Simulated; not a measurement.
# C4CsKCu2, PBEsol with spin-orbit coupling: a self-consistent calculation at fixed positions

Program: an electronic-structure code (development build), plane waves with its own PAW datasets. The cell is a crystal's, with a point defect. It was generated, and needn't be a real material.

## Input

Lengths are in Å, energies in eV and positions fractional. Keys for the starting density, mixing and convergence are left out.

```yaml
crystal:
  lattice:
    - [4.983355, 0.004107, 0.15724]
    - [0.004107, 4.933575, -0.024014]
    - [0.243645, -0.037209, 7.765811]
  atoms:
    - { symbol: C, position: [0.119392, 0.507529, 0.508116] }
    - { symbol: C, position: [0.496189, 0.129843, 0.996677] }
    - { symbol: C, position: [0.879874, 0.48337, 0.50017] }
    - { symbol: C, position: [0.483404, 0.876071, 0.000875] }
    - { symbol: Cs, position: [0.994954, 0.994842, 0.24854] }
    - { symbol: K, position: [0.995023, 0.988285, 0.748654] }
    - { symbol: Cu, position: [0.512543, 0.488941, 0.000458] }
    - { symbol: Cu, position: [0.502602, 0.504194, 0.498974] }
kpoints:
  mp_grid: { grid: [4, 4, 3], shift: [0.0, 0.0, 0.5] }
magnetization:
  noncollinear: true
  spin_orbit: true
scf:
  occupations: { method: fermi_dirac, width: 0.0618 }
hamiltonian:
  pseudopotentials: { kind: paw_fr }
  xc: pbesol
total_charge: 1
basis:
  ecutwfc: 420
```

## Result

- Free energy: -21270.5609 eV per cell, -2658.8201 eV per atom (its zero depends on the PAW datasets)
- Energy extrapolated to zero smearing: -21270.5189 eV per cell
- Valence electrons: 71
- k-points at the start of the run: 26
- Spin: spinor wavefunctions, with every site's spin moment under 0.01 μB

Electrons near each atom are the smooth valence density's integral over a sphere (radii in Å: C 1.06, Cs 1.40, K 1.40, Cu 1.40). The spheres may overlap, only waves up to 11 Å⁻¹ are summed, and the values aren't ionic charges.

| Atom | Electrons |
|---|---|
| C 1 | 4.33 |
| C 2 | 4.31 |
| C 3 | 4.35 |
| C 4 | 4.19 |
| Cs 5 | 6.65 |
| K 6 | 7.77 |
| Cu 7 | 18.87 |
| Cu 8 | 18.69 |

Long-wave Fourier components of the smooth valence density, as its integral over the cell times exp(-iG·r), in electrons:

| h k l | d, Å | Re | Im |
|---|---|---|---|
| 0 0 1 | 7.754 | -0.02 | 0.63 |
| 1 0 0 | 4.976 | -22.9 | 1.60 |
| 0 1 0 | 4.933 | -23.2 | -0.32 |
| 1 0 1 | 4.313 | -10.7 | 2.19 |
| 0 1 -1 | 4.181 | 10.7 | -2.91 |
| 0 1 1 | 4.144 | 10.2 | -0.03 |
| 1 0 -1 | 4.073 | -10.5 | -1.09 |
| 0 0 2 | 3.877 | 32.9 | -0.29 |
| 1 1 0 | 3.507 | 33.2 | -0.17 |
| 1 -1 0 | 3.500 | 32.2 | -2.57 |
| 1 -1 1 | 3.253 | 0.32 | -1.10 |
| 1 1 1 | 3.241 | -0.42 | 2.12 |
| 1 0 2 | 3.156 | -39.6 | 0.32 |
| 1 1 -1 | 3.151 | 0.53 | -1.21 |

This state isn't known to be the ground state.
